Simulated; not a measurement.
# Al8, PBE: a self-consistent calculation at fixed positions

Program: an electronic-structure code (development build), plane waves with its own PAW datasets. The cell is strained, with displaced atoms. It was generated, and needn't be a real material.

## Input

Lengths are in Å, energies in eV and positions fractional. Keys for the starting density, mixing and convergence are left out.

```yaml
crystal:
  lattice:
    - [-0.057371, 4.161576, 4.42936]
    - [4.064435, 4.033551, 0.070654]
    - [-2.098066, 4.064074, -2.088492]
  atoms:
    - { symbol: Al, position: [0.996004, 0.973622, 0.988675] }
    - { symbol: Al, position: [0.497128, 0.009495, 0.001284] }
    - { symbol: Al, position: [0.484867, 0.549465, 0.026965] }
    - { symbol: Al, position: [0.733622, 0.741182, 0.494965] }
    - { symbol: Al, position: [0.001085, 0.468083, 0.085258] }
    - { symbol: Al, position: [0.288198, 0.775175, 0.513317] }
    - { symbol: Al, position: [0.284631, 0.229581, 0.496438] }
    - { symbol: Al, position: [0.810521, 0.263744, 0.463136] }
kpoints:
  mp_grid: { grid: [4, 4, 4], shift: [0.0, 0.0, 0.5] }
magnetization:
  spin_polarized: false
scf:
  occupations: { method: cold, width: 0.0252 }
  lower_state_search: "off"
hamiltonian:
  pseudopotentials: { kind: paw }
  xc: pbe
basis:
  ecutwfc: 420
```

## Result

- Free energy: -4298.2984 eV per cell, -537.2873 eV per atom (its zero depends on the PAW datasets)
- Energy extrapolated to zero smearing: -4298.2983 eV per cell
- Valence electrons: 24
- k-points at the start of the run: 32
- Spin: not polarised

Electrons near each atom are the smooth valence density's integral over a sphere (radii in Å: Al 1.40). The spheres may overlap, only waves up to 11 Å⁻¹ are summed, and the values aren't ionic charges.

| Atom | Electrons |
|---|---|
| Al 1 | 1.98 |
| Al 2 | 2.02 |
| Al 3 | 2.01 |
| Al 4 | 2.10 |
| Al 5 | 2.18 |
| Al 6 | 2.11 |
| Al 7 | 2.07 |
| Al 8 | 2.16 |

Long-wave Fourier components of the smooth valence density, as its integral over the cell times exp(-iG·r), in electrons:

| h k l | d, Å | Re | Im |
|---|---|---|---|
| 1 0 0 | 5.258 | -0.32 | -0.21 |
| 0 1 0 | 4.936 | 0.32 | 0.37 |
| 1 1 0 | 4.835 | -0.33 | -1.83 |
| 0 0 1 | 4.791 | -0.24 | -1.38 |
| 1 1 1 | 4.078 | 0.06 | 1.44 |
| 1 0 1 | 3.835 | 0.42 | -0.48 |
| 0 1 1 | 3.775 | -0.35 | 1.07 |
| 1 0 -1 | 3.306 | -0.18 | 0.28 |
| 0 1 -1 | 3.177 | 0.30 | -0.37 |
| 1 -1 0 | 2.993 | -0.10 | 0.23 |
| 1 1 -1 | 2.980 | 0.34 | 0.21 |
| 2 1 0 | 2.925 | 0.35 | -0.01 |
| 2 1 1 | 2.858 | -0.22 | 0.32 |
| 1 2 0 | 2.758 | 0.03 | 0.48 |

This state isn't known to be the ground state.
